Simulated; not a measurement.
# Ag8Zn4, r2SCAN: a self-consistent calculation at fixed positions

Program: an electronic-structure code (development build), plane waves with its own PAW datasets. The cell is a known structure type with other elements put in, then strained and with its atoms displaced. It was generated, and needn't be a real material.

## Input

Lengths are in Å, energies in eV and positions fractional. Keys for the starting density, mixing and convergence are left out.

```yaml
crystal:
  lattice:
    - [5.498539, -0.005099, -0.00406]
    - [-0.002796, 3.030854, -0.006254]
    - [-1.19639, -0.023747, 12.042415]
  atoms:
    - { symbol: Ag, position: [0.083424, 0.228774, 0.897579] }
    - { symbol: Ag, position: [0.920885, 0.70754, 0.113357] }
    - { symbol: Ag, position: [0.475552, 0.228239, 0.146329] }
    - { symbol: Ag, position: [0.559333, 0.79636, 0.860639] }
    - { symbol: Zn, position: [0.700823, 0.277843, 0.001698] }
    - { symbol: Zn, position: [0.321501, 0.747891, 0.013604] }
    - { symbol: Zn, position: [0.183403, 0.161981, 0.487899] }
    - { symbol: Zn, position: [0.809086, 0.742193, 0.496444] }
    - { symbol: Ag, position: [0.573604, 0.192575, 0.617366] }
    - { symbol: Ag, position: [0.389081, 0.763073, 0.388955] }
    - { symbol: Ag, position: [0.873077, 0.245872, 0.333907] }
    - { symbol: Ag, position: [0.102945, 0.757861, 0.6354] }
kpoints:
  mp_grid: { grid: [4, 6, 2], shift: [0.0, 0.5, 0.0] }
magnetization:
  spin_polarized: false
scf:
  occupations: { method: fermi_dirac }
  lower_state_search: "off"
hamiltonian:
  pseudopotentials: { kind: paw }
  xc: r2scan
basis:
  ecutwfc: 500
```

## Result

- Free energy: -74127.1875 eV per cell, -6177.2656 eV per atom (its zero depends on the PAW datasets)
- Energy extrapolated to zero smearing: -74127.1554 eV per cell
- Valence electrons: 200
- k-points at the start of the run: 24
- Spin: not polarised

Electrons near each atom are the smooth valence density's integral over a sphere (radii in Å: Ag 1.40, Zn 1.40). The spheres may overlap, only waves up to 11 Å⁻¹ are summed, and the values aren't ionic charges.

| Atom | Electrons |
|---|---|
| Ag 1 | 18.20 |
| Ag 2 | 18.33 |
| Ag 3 | 18.39 |
| Ag 4 | 18.26 |
| Zn 5 | 12.41 |
| Zn 6 | 12.17 |
| Zn 7 | 12.34 |
| Zn 8 | 11.90 |
| Ag 9 | 18.13 |
| Ag 10 | 18.35 |
| Ag 11 | 18.19 |
| Ag 12 | 18.35 |

Long-wave Fourier components of the smooth valence density, as its integral over the cell times exp(-iG·r), in electrons:

| h k l | d, Å | Re | Im |
|---|---|---|---|
| 0 0 1 | 12.041 | 2.47 | -5.28 |
| 0 0 2 | 6.021 | 36.7 | -2.36 |
| 1 0 0 | 5.471 | -5.31 | 2.49 |
| 1 0 -1 | 5.179 | -15.1 | 6.87 |
| 1 0 1 | 4.804 | 1.04 | 3.59 |
| 1 0 -2 | 4.266 | -2.00 | -6.66 |
| 0 0 3 | 4.014 | 3.61 | 4.72 |
| 1 0 2 | 3.862 | 6.32 | -4.79 |
| 1 0 -3 | 3.402 | 7.98 | -5.91 |
| 1 0 3 | 3.093 | 3.24 | 3.94 |
| 0 1 0 | 3.031 | 12.7 | 1.37 |
| 0 0 4 | 3.010 | -55.8 | -0.48 |
| 0 1 -1 | 2.942 | -0.30 | -11.3 |
| 0 1 1 | 2.936 | -15.7 | 2.11 |

This state isn't known to be the ground state.
